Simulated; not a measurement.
# Cl6K2Mn, a composed functional: a self-consistent calculation at fixed positions

Program: an electronic-structure code (development build), plane waves with its own PAW datasets. The cell is a slab in vacuum. It was generated, and needn't be a real material.

## Input

Lengths are in Å, energies in eV and positions fractional. Keys for the starting density, mixing and convergence are left out.

```yaml
crystal:
  lattice:
    - [6.6844, 0.0, 0.0]
    - [2.908244, 5.775696, 0.0]
    - [0.0, 0.0, 21.21079407]
  atoms:
    - { symbol: Cl, position: [0.544071, 0.460554, 0.59565734] }
    - { symbol: Cl, position: [0.882074, 0.333, 0.46119263] }
    - { symbol: Cl, position: [0.897452, 0.878796, 0.46214628] }
    - { symbol: Cl, position: [0.542193, 0.038462, 0.59757623] }
    - { symbol: Cl, position: [0.35617, 0.87439, 0.45715601] }
    - { symbol: Cl, position: [0.074765, 0.502644, 0.59926064] }
    - { symbol: K, position: [0.38587, 0.371116, 0.46195737] }
    - { symbol: K, position: [0.082378, 0.022682, 0.58605213] }
    - { symbol: Mn, position: [0.049137, 0.034213, 0.40073936] }
kpoints:
  mp_grid: { grid: [3, 3, 1], shift: [0.5, 0.0, 0.0] }
magnetization:
  spin_polarized: false
scf:
  occupations: { method: cold, width: 0.0161 }
  lower_state_search: "off"
hamiltonian:
  pseudopotentials: { kind: paw }
  xc:
    exchange: { pbe: { weight: 1.0, kappa: 0.79, mu: 0.1693 } }
    correlation: pbesol
efield:
  axis: 3
  dipole_correction: true
basis:
  ecutwfc: 420
```

## Result

- Free energy: -13374.6767 eV per cell, -1486.0752 eV per atom (its zero depends on the PAW datasets)
- Energy extrapolated to zero smearing: -13374.6761 eV per cell
- Valence electrons: 75
- k-points at the start of the run: 5
- Spin: not polarised

Electrons near each atom are the smooth valence density's integral over a sphere (radii in Å: Cl 1.28, K 1.40, Mn 1.40). The spheres may overlap, only waves up to 11 Å⁻¹ are summed, and the values aren't ionic charges.

| Atom | Electrons |
|---|---|
| Cl 1 | 5.98 |
| Cl 2 | 6.22 |
| Cl 3 | 6.22 |
| Cl 4 | 6.00 |
| Cl 5 | 6.22 |
| Cl 6 | 6.03 |
| K 7 | 7.80 |
| K 8 | 7.81 |
| Mn 9 | 14.65 |

Long-wave Fourier components of the smooth valence density, as the integral over the cell of the density times exp(-iG·r), in electrons:

| h k l | d, Å | Re | Im |
|---|---|---|---|
| 0 0 1 | 21.211 | -65.3 | 0.75 |
| 0 0 2 | 10.605 | 40.3 | 0.74 |
| 0 0 3 | 7.070 | -10.3 | -5.21 |
| 1 0 0 | 5.970 | 12.9 | -9.07 |
| 0 1 0 | 5.776 | 14.7 | -8.67 |
| 1 0 1 | 5.747 | -11.8 | 0.38 |
| 1 0 -1 | 5.747 | -9.37 | 15.1 |
| 1 1 0 | 5.595 | 15.8 | -4.12 |
| 0 1 1 | 5.573 | -12.1 | 0.04 |
| 0 1 -1 | 5.573 | -12.2 | 14.8 |
| 1 1 1 | 5.410 | -18.0 | -3.91 |
| 1 1 -1 | 5.410 | -9.00 | 10.4 |
| 0 0 4 | 5.303 | -14.1 | 11.3 |
| 1 0 2 | 5.202 | 6.67 | 7.11 |

This state isn't known to be the ground state. Spin polarisation was switched off, and a magnetic state may lie much lower.
